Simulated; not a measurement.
# Pt3P, PBE: a self-consistent calculation at fixed positions

Program: an electronic-structure code (development build), plane waves with its own PAW datasets. The cell is a known structure type with other elements put in, then strained and with its atoms displaced. It was generated, and needn't be a real material.

## Input

Lengths are in Å, energies in eV and positions fractional. Keys for the starting density, mixing and convergence are left out.

```yaml
crystal:
  lattice:
    - [-0.018863, 4.015036, -0.01177]
    - [3.992016, -0.018863, -0.019317]
    - [2.006191, 2.010037, -4.049423]
  atoms:
    - { symbol: Pt, position: [0.80514, 0.34484, 0.455174] }
    - { symbol: Pt, position: [0.167918, 0.770316, 0.508955] }
    - { symbol: Pt, position: [0.476614, 0.542949, 0.971062] }
    - { symbol: P, position: [0.021029, 0.957865, 0.007081] }
kpoints:
  mp_grid: { grid: [5, 5, 5], shift: [0.0, 0.5, 0.5] }
magnetization:
  spin_polarized: false
scf:
  occupations: { method: fermi_dirac }
  lower_state_search: "off"
hamiltonian:
  pseudopotentials: { kind: paw }
  xc: pbe
basis:
  ecutwfc: 420
```

## Result

- Free energy: -38323.4941 eV per cell, -9580.8735 eV per atom (its zero depends on the PAW datasets)
- Energy extrapolated to zero smearing: -38323.4374 eV per cell
- Valence electrons: 59
- k-points at the start of the run: 63
- Spin: not polarised

Electrons near each atom are the smooth valence density's integral over a sphere (radii in Å: Pt 1.40, P 1.39). The spheres may overlap, only waves up to 11 Å⁻¹ are summed, and the values aren't ionic charges.

| Atom | Electrons |
|---|---|
| Pt 1 | 17.17 |
| Pt 2 | 17.11 |
| Pt 3 | 17.03 |
| P 4 | 4.53 |

Long-wave Fourier components of the smooth valence density, as its integral over the cell times exp(-iG·r), in electrons:

| h k l | d, Å | Re | Im |
|---|---|---|---|
| 0 0 1 | 4.034 | -10.4 | -0.68 |
| 1 0 1 | 3.603 | -15.9 | -5.73 |
| 0 1 1 | 3.592 | -8.59 | 1.20 |
| 1 0 0 | 3.586 | 0.39 | -1.26 |
| 0 1 0 | 3.564 | -15.2 | 5.97 |
| 1 -1 0 | 2.844 | -7.39 | -5.08 |
| 1 1 1 | 2.817 | -6.03 | 3.67 |
| 1 -1 -1 | 2.328 | 22.8 | 6.64 |
| 1 1 2 | 2.322 | 23.8 | 1.19 |
| 1 -1 1 | 2.321 | 20.8 | 12.8 |
| 1 1 0 | 2.298 | 20.5 | -4.36 |
| 1 0 2 | 2.240 | -4.69 | -3.46 |
| 0 1 2 | 2.240 | -5.43 | -0.80 |
| 1 0 -1 | 2.228 | -15.7 | 0.45 |

This state isn't known to be the ground state.
